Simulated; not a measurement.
# Al7Yb2, PBE: a self-consistent calculation at fixed positions

Program: an electronic-structure code (development build), plane waves with its own PAW datasets. The cell is a crystal's, with a point defect. It was generated, and needn't be a real material.

## Input

Lengths are in Å, energies in eV and positions fractional. Keys for the starting density, mixing and convergence are left out.

```yaml
crystal:
  lattice:
    - [-2.013486, 2.019637, 4.969649]
    - [4.057251, 0.050961, -0.008539]
    - [2.115408, 6.392347, -5.065236]
  atoms:
    - { symbol: Al, position: [0.061472, 0.39842, 0.307972] }
    - { symbol: Al, position: [0.621187, 0.456989, 0.783043] }
    - { symbol: Al, position: [0.421932, 0.617289, 0.18196] }
    - { symbol: Al, position: [0.927035, 0.631542, 0.682544] }
    - { symbol: Yb, position: [0.993876, 0.972665, 0.033244] }
    - { symbol: Yb, position: [0.506773, 0.056596, 0.495525] }
    - { symbol: Al, position: [0.632856, 0.167287, 0.147319] }
    - { symbol: Al, position: [0.450157, 0.800796, 0.865336] }
    - { symbol: Al, position: [0.867911, 0.779259, 0.353161] }
kpoints:
  mp_grid: { grid: [4, 5, 3], shift: [0.0, 0.5, 0.0] }
magnetization:
  spin_polarized: false
scf:
  occupations: { method: fermi_dirac }
  lower_state_search: "off"
hamiltonian:
  pseudopotentials: { kind: paw }
  xc: pbe
basis:
  ecutwfc: 420
```

## Result

- Free energy: -31349.3322 eV per cell, -3483.2591 eV per atom (its zero depends on the PAW datasets)
- Energy extrapolated to zero smearing: -31349.2182 eV per cell
- Valence electrons: 69
- k-points at the start of the run: 31
- Spin: not polarised

Electrons near each atom are the smooth valence density's integral over a sphere (radii in Å: Al 1.40, Yb 1.40). The spheres may overlap, only waves up to 11 Å⁻¹ are summed, and the values aren't ionic charges.

| Atom | Electrons |
|---|---|
| Al 1 | 2.59 |
| Al 2 | 2.62 |
| Al 3 | 2.65 |
| Al 4 | 2.27 |
| Yb 5 | 22.17 |
| Yb 6 | 22.09 |
| Al 7 | 2.64 |
| Al 8 | 2.33 |
| Al 9 | 2.65 |

Long-wave Fourier components of the smooth valence density, as its integral over the cell times exp(-iG·r), in electrons:

| h k l | d, Å | Re | Im |
|---|---|---|---|
| 0 0 1 | 7.813 | 0.76 | -7.20 |
| 1 0 0 | 5.159 | -1.27 | 4.34 |
| 1 0 -1 | 4.988 | 36.5 | 4.27 |
| 0 0 2 | 3.906 | 31.4 | -5.97 |
| 1 0 1 | 3.843 | 33.4 | -4.58 |
| 1 -1 -1 | 3.763 | 32.6 | 7.57 |
| 0 1 0 | 3.753 | 33.1 | -1.52 |
| 1 0 -2 | 3.638 | -1.87 | 8.39 |
| 0 1 1 | 3.619 | 0.54 | 4.38 |
| 1 -1 0 | 3.557 | 0.14 | -7.81 |
| 1 -1 -2 | 3.245 | 0.29 | -0.08 |
| 0 1 -1 | 3.187 | 0.95 | 12.9 |
| 0 1 2 | 2.956 | 31.7 | -8.88 |
| 1 -1 1 | 2.884 | 30.6 | 0.60 |

This state isn't known to be the ground state.
